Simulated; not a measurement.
# Th4H8, r2SCAN: a self-consistent calculation at fixed positions

Program: an electronic-structure code (development build), plane waves with its own PAW datasets. The cell is strained, with displaced atoms. It was generated, and needn't be a real material.

## Input

Lengths are in Å, energies in eV and positions fractional. Keys for the starting density, mixing and convergence are left out.

```yaml
crystal:
  lattice:
    - [-2.085195, 6.255517, 2.558193]
    - [6.255547, -2.085163, 2.55814]
    - [2.085191, 2.085159, -2.558163]
  atoms:
    - { symbol: Th, position: [0.986871, 0.982334, 0.981365] }
    - { symbol: Th, position: [0.991506, 0.488742, 0.489941] }
    - { symbol: Th, position: [0.532024, 0.040234, 0.484407] }
    - { symbol: Th, position: [0.4876, 0.485025, 0.037676] }
    - { symbol: H, position: [0.357184, 0.115125, 0.985139] }
    - { symbol: H, position: [0.384755, 0.634934, 0.505662] }
    - { symbol: H, position: [0.897894, 0.140698, 0.451843] }
    - { symbol: H, position: [0.884605, 0.614832, 0.966367] }
    - { symbol: H, position: [0.120441, 0.384681, 0.990082] }
    - { symbol: H, position: [0.132463, 0.890129, 0.50274] }
    - { symbol: H, position: [0.64365, 0.36714, 0.528949] }
    - { symbol: H, position: [0.625106, 0.896047, 0.99568] }
kpoints:
  mp_grid: { grid: [3, 3, 5], shift: [0.0, 0.0, 0.0] }
magnetization:
  spin_polarized: false
scf:
  occupations: { method: methfessel_paxton, width: 0.2413 }
  lower_state_search: "off"
hamiltonian:
  pseudopotentials: { kind: paw }
  xc: r2scan
basis:
  ecutwfc: 500
```

## Result

- Free energy: -53111.3998 eV per cell, -4425.9500 eV per atom (its zero depends on the PAW datasets)
- Energy extrapolated to zero smearing: -53111.4030 eV per cell
- Valence electrons: 56
- k-points at the start of the run: 23
- Spin: not polarised

Electrons near each atom are the smooth valence density's integral over a sphere (radii in Å: Th 1.40, H 0.66). The spheres may overlap, only waves up to 11 Å⁻¹ are summed, and the values aren't ionic charges.

| Atom | Electrons |
|---|---|
| Th 1 | 8.44 |
| Th 2 | 8.48 |
| Th 3 | 8.48 |
| Th 4 | 8.43 |
| H 5 | 0.68 |
| H 6 | 0.66 |
| H 7 | 0.70 |
| H 8 | 0.68 |
| H 9 | 0.68 |
| H 10 | 0.67 |
| H 11 | 0.72 |
| H 12 | 0.68 |

Long-wave Fourier components of the smooth valence density, as its integral over the cell times exp(-iG·r), in electrons:

| h k l | d, Å | Re | Im |
|---|---|---|---|
| 1 0 0 | 6.465 | 0.41 | 2.25 |
| 0 1 0 | 6.465 | -0.18 | -2.98 |
| 1 -1 0 | 5.898 | -0.36 | -0.68 |
| 1 1 0 | 3.865 | 0.40 | 3.46 |
| 0 0 1 | 3.865 | -0.19 | -1.32 |
| 0 1 1 | 3.505 | -0.21 | 2.92 |
| 2 -1 0 | 3.505 | -0.02 | -1.34 |
| 1 -2 0 | 3.505 | 0.48 | -2.20 |
| 1 0 1 | 3.505 | 0.07 | 0.45 |
| 1 -1 -1 | 3.233 | 16.2 | -0.14 |
| 2 0 0 | 3.232 | 16.5 | 0.10 |
| 0 2 0 | 3.232 | 16.5 | 0.27 |
| 1 -1 1 | 3.232 | 17.2 | 0.13 |
| 1 0 -1 | 3.157 | 0.04 | -2.50 |

This state isn't known to be the ground state.
